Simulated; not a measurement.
# Rh2Se4, a composed functional: a self-consistent calculation at fixed positions

Program: an electronic-structure code (development build), plane waves with its own PAW datasets. The cell is a known structure type with other elements put in, at an estimated volume. It was generated, and needn't be a real material.

## Input

Lengths are in Å, energies in eV and positions fractional. Keys for the starting density, mixing and convergence are left out.

```yaml
crystal:
  lattice:
    - [3.700101, 0.0, 0.0]
    - [0.0, 5.052611, 0.0]
    - [0.0, 0.0, 6.002894]
  atoms:
    - { symbol: Rh, position: [0.0, 0.0, 0.0] }
    - { symbol: Rh, position: [0.5, 0.5, 0.5] }
    - { symbol: Se, position: [0.0, 0.22, 0.36] }
    - { symbol: Se, position: [0.5, 0.28, 0.86] }
    - { symbol: Se, position: [0.0, 0.78, 0.64] }
    - { symbol: Se, position: [0.5, 0.72, 0.14] }
kpoints:
  mp_grid: { grid: [3, 3, 2], shift: [0, 0, 0] }
magnetization:
  spin_polarized: false
scf:
  occupations: { method: fermi_dirac, width: 0.0566 }
hamiltonian:
  pseudopotentials: { kind: paw }
  xc:
    exchange: pbe
    correlation: pbe
    exx: [{ coeff: 0.228, omega: 1.017 }, { coeff: 0.092 }]
basis:
  ecutwfc: 420
```

## Result

The hybrid ran on the mesh above. Its free energy and density were then corrected to a 5×4×3 mesh, by adding the change that a PBE run showed between the two meshes.

- Free energy: -34692.1897 eV per cell, -5782.0316 eV per atom (its zero depends on the PAW datasets)
- Valence electrons: 98
- k-points at the start of the run: 8
- Spin: not polarised

Electrons near each atom are the smooth valence density's integral over a sphere (radii in Å: Rh 1.40, Se 1.40). The spheres may overlap, only waves up to 11 Å⁻¹ are summed, and the values aren't ionic charges.

| Atom | Electrons |
|---|---|
| Rh 1 | 16.58 |
| Rh 2 | 16.58 |
| Se 3 | 15.08 |
| Se 4 | 15.08 |
| Se 5 | 15.08 |
| Se 6 | 15.08 |

Long-wave Fourier components of the smooth valence density, as its integral over the cell times exp(-iG·r), in electrons:

| h k l | d, Å | Re | Im |
|---|---|---|---|
| 0 1 1 | 3.866 | 19.4 | 0.00 |
| 0 1 -1 | 3.866 | 19.4 | 0.00 |
| 1 0 1 | 3.150 | -6.18 | 0.00 |
| 1 0 -1 | 3.150 | -6.18 | 0.00 |
| 0 0 2 | 3.001 | 13.4 | 0.00 |
| 1 1 0 | 2.985 | 29.4 | 0.00 |
| 1 -1 0 | 2.985 | 29.4 | 0.00 |
| 1 1 1 | 2.673 | -30.2 | 0.00 |
| 1 1 -1 | 2.673 | 30.2 | 0.00 |
| 1 -1 1 | 2.673 | 30.2 | 0.00 |
| 1 -1 -1 | 2.673 | -30.2 | 0.00 |
| 0 1 2 | 2.580 | 37.6 | 0.00 |
| 0 1 -2 | 2.580 | -37.6 | 0.00 |
| 0 2 0 | 2.526 | -17.6 | 0.00 |

This state isn't known to be the ground state.
